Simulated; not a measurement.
# Fe2O4Ag2, r2SCAN +U: a self-consistent calculation at fixed positions

Program: an electronic-structure code (development build), plane waves with its own PAW datasets. The cell is strained, with displaced atoms. It was generated, and needn't be a real material.

## Input

Lengths are in Å, energies in eV and positions fractional. Keys for the starting density, mixing and convergence are left out.

```yaml
crystal:
  lattice:
    - [1.520813, 2.495076, -0.011735]
    - [-1.546383, 2.509839, -0.04301]
    - [0.127559, -0.128915, 12.177317]
  atoms:
    - { symbol: Fe, position: [0.971857, 0.021968, 0.003006] }
    - { symbol: Fe, position: [0.010776, 0.998149, 0.505292] }
    - { symbol: O, position: [0.310975, 0.30669, 0.072255] }
    - { symbol: O, position: [0.71955, 0.652576, 0.585963] }
    - { symbol: O, position: [0.350243, 0.317147, 0.404553] }
    - { symbol: O, position: [0.628949, 0.700916, 0.915559] }
    - { symbol: Ag, position: [0.330542, 0.321962, 0.247888] }
    - { symbol: Ag, position: [0.667237, 0.710578, 0.748086] }
kpoints:
  mp_grid: { grid: [7, 7, 2], shift: [0.0, 0.0, 0.0] }
magnetization:
  spin_polarized: true
scf:
  occupations: { method: gaussian, width: 0.0655 }
hamiltonian:
  pseudopotentials: { kind: paw }
  xc: r2scan
  hubbard:
    projectors: all-electron-ortho-atomic
    sites: [{ species: Fe, l: d, u_eff: 4.88 }]
basis:
  ecutwfc: 500
```

## Result

- Free energy: -26447.9936 eV per cell, -3305.9992 eV per atom (its zero depends on the PAW datasets)
- Energy extrapolated to zero smearing: -26447.9936 eV per cell
- Valence electrons: 94
- k-points at the start of the run: 50
- Spin: collinear
- Total spin moment of the cell: about 0.0 μB

Electrons near each atom are the smooth valence density's integral over a sphere (radii in Å: Fe 1.40, O 0.95, Ag 1.40). The spheres may overlap, only waves up to 11 Å⁻¹ are summed, and the values aren't ionic charges. The spin moments are the program's own, from other spheres that don't overlap.

| Atom | Electrons | Spin moment, μB |
|---|---|---|
| Fe 1 | 16.39 | 3.81 |
| Fe 2 | 15.74 | -3.92 |
| O 3 | 5.90 | 0.25 |
| O 4 | 5.85 | -0.26 |
| O 5 | 5.77 | -0.27 |
| O 6 | 5.80 | 0.25 |
| Ag 7 | 18.33 | -0.01 |
| Ag 8 | 18.31 | -0.01 |

Long-wave Fourier components of the smooth valence density, as the integral over the cell of the density times exp(-iG·r), in electrons:

| h k l | d, Å | Re | Im |
|---|---|---|---|
| 0 0 1 | 12.173 | 0.51 | 0.33 |
| 0 0 2 | 6.087 | 5.53 | -1.51 |
| 0 0 3 | 4.058 | 2.39 | 0.77 |
| 0 0 4 | 3.043 | 38.5 | -2.22 |
| 0 1 0 | 2.626 | 6.01 | -0.82 |
| 1 0 0 | 2.604 | 1.72 | 0.91 |
| 0 1 -1 | 2.582 | 29.2 | -3.71 |
| 0 1 1 | 2.552 | -27.0 | 0.30 |
| 1 0 1 | 2.549 | -27.3 | 0.84 |
| 1 0 -1 | 2.543 | 24.7 | 0.42 |
| 1 1 0 | 2.502 | -3.62 | 0.94 |
| 1 1 -1 | 2.461 | -22.6 | 1.58 |
| 1 1 1 | 2.441 | 21.8 | -1.17 |
| 0 1 -2 | 2.437 | 23.7 | -1.90 |

This state isn't known to be the ground state.
